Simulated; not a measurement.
# O6Sr2ZnTe, revPBE: a self-consistent calculation at fixed positions

Program: an electronic-structure code (development build), plane waves with its own PAW datasets. The cell is a known structure type with other elements put in, then strained and with its atoms displaced. It was generated, and needn't be a real material.

## Input

Lengths are in Å, energies in eV and positions fractional. Keys for the starting density, mixing and convergence are left out.

```yaml
crystal:
  lattice:
    - [-0.014844, 5.430084, 0.013155]
    - [5.449711, -0.014844, 0.008893]
    - [2.710502, 2.697366, -4.174319]
  atoms:
    - { symbol: O, position: [0.224543, 0.281289, 0.974209] }
    - { symbol: O, position: [0.348013, 0.793646, 0.988611] }
    - { symbol: O, position: [0.765629, 0.706208, 0.00895] }
    - { symbol: O, position: [0.68128, 0.20363, 0.987096] }
    - { symbol: O, position: [0.326537, 0.310474, 0.415271] }
    - { symbol: O, position: [0.72182, 0.733629, 0.551616] }
    - { symbol: Sr, position: [0.751927, 0.248401, 0.494183] }
    - { symbol: Sr, position: [0.258138, 0.741822, 0.479934] }
    - { symbol: Zn, position: [0.947151, 0.951867, 0.036025] }
    - { symbol: Te, position: [0.465823, 0.482416, 0.004622] }
kpoints:
  mp_grid: { grid: [4, 4, 4], shift: [0.0, 0.0, 0.5] }
magnetization:
  spin_polarized: false
scf:
  occupations: { method: fermi_dirac }
  lower_state_search: "off"
hamiltonian:
  pseudopotentials: { kind: paw }
  xc: revpbe
basis:
  ecutwfc: 420
```

## Result

- Free energy: -20821.1092 eV per cell, -2082.1109 eV per atom (its zero depends on the PAW datasets)
- Energy extrapolated to zero smearing: -20821.1092 eV per cell
- Valence electrons: 84
- k-points at the start of the run: 32
- Spin: not polarised

Electrons near each atom are the smooth valence density's integral over a sphere (radii in Å: O 0.95, Sr 1.40, Zn 1.40, Te 1.40). The spheres may overlap, only waves up to 11 Å⁻¹ are summed, and the values aren't ionic charges.

| Atom | Electrons |
|---|---|
| O 1 | 5.83 |
| O 2 | 5.86 |
| O 3 | 5.82 |
| O 4 | 5.79 |
| O 5 | 5.88 |
| O 6 | 5.78 |
| Sr 7 | 8.10 |
| Sr 8 | 8.10 |
| Zn 9 | 11.87 |
| Te 10 | 16.12 |

Long-wave Fourier components of the smooth valence density, as the integral over the cell of the density times exp(-iG·r), in electrons:

| h k l | d, Å | Re | Im |
|---|---|---|---|
| 0 1 0 | 4.574 | -4.77 | 1.99 |
| 1 0 0 | 4.566 | -10.0 | 1.88 |
| 0 1 1 | 4.560 | -1.44 | 0.14 |
| 1 0 1 | 4.545 | -6.18 | -0.73 |
| 0 0 1 | 4.185 | 19.7 | -3.17 |
| 1 -1 0 | 3.857 | 18.2 | 2.91 |
| 1 1 1 | 3.836 | 13.9 | 2.76 |
| 1 -1 -1 | 2.838 | 17.5 | 3.84 |
| 1 1 0 | 2.836 | 13.8 | 8.65 |
| 1 -1 1 | 2.835 | 16.3 | -1.01 |
| 1 1 2 | 2.820 | 13.8 | 4.75 |
| 0 2 1 | 2.725 | 17.1 | 2.60 |
| 2 0 1 | 2.715 | 19.3 | 4.76 |
| 0 1 -1 | 2.487 | 2.93 | 1.45 |

This state isn't known to be the ground state.
